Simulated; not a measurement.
# ZnO, PBE: a self-consistent calculation at fixed positions

Program: an electronic-structure code (development build), plane waves with its own PAW datasets. The cell is a known structure type with other elements put in, then strained and with its atoms displaced. It was generated, and needn't be a real material.

## Input

Lengths are in Å, energies in eV and positions fractional. Keys for the starting density, mixing and convergence are left out.

```yaml
crystal:
  lattice:
    - [2.968207, 0.025091, -0.004828]
    - [0.025091, 2.976741, -0.027212]
    - [-0.004828, -0.027212, 2.896188]
  atoms:
    - { symbol: Zn, position: [0.450674, 0.52333, 0.500998] }
    - { symbol: O, position: [0.020345, 0.014914, 0.965198] }
kpoints:
  mp_grid: { grid: [6, 6, 6], shift: [0.5, 0.5, 0.5] }
magnetization:
  spin_polarized: false
scf:
  occupations: { method: gaussian, width: 0.0663 }
  lower_state_search: "off"
hamiltonian:
  pseudopotentials: { kind: paw }
  xc: pbe
basis:
  ecutwfc: 420
```

## Result

- Free energy: -3884.8887 eV per cell, -1942.4443 eV per atom (its zero depends on the PAW datasets)
- Energy extrapolated to zero smearing: -3884.8887 eV per cell
- Valence electrons: 18
- k-points at the start of the run: 108
- Spin: not polarised

Electrons near each atom are the smooth valence density's integral over a sphere (radii in Å: Zn 1.40, O 0.95). The spheres may overlap, only waves up to 11 Å⁻¹ are summed, and the values aren't ionic charges.

| Atom | Electrons |
|---|---|
| Zn 1 | 10.79 |
| O 2 | 5.43 |

Long-wave Fourier components of the smooth valence density, as its integral over the cell times exp(-iG·r), in electrons:

| h k l | d, Å | Re | Im |
|---|---|---|---|
| 0 1 0 | 2.976 | -3.79 | 0.80 |
| 1 0 0 | 2.968 | -3.50 | -3.12 |
| 0 0 1 | 2.896 | -3.94 | 1.01 |
| 1 1 0 | 2.119 | 9.75 | 0.41 |
| 0 1 -1 | 2.095 | 9.59 | -1.89 |
| 1 -1 0 | 2.084 | 9.07 | 2.84 |
| 1 0 -1 | 2.076 | 9.21 | 1.03 |
| 1 0 1 | 2.070 | 9.38 | 2.26 |
| 0 1 1 | 2.057 | 9.54 | -0.63 |
| 1 1 -1 | 1.723 | -3.56 | -1.92 |
| 1 -1 1 | 1.700 | -2.89 | -2.04 |
| 1 1 1 | 1.698 | -3.34 | -0.88 |
| 1 -1 -1 | 1.683 | -2.88 | -3.03 |
| 0 2 0 | 1.488 | 6.36 | -1.73 |

This state isn't known to be the ground state.
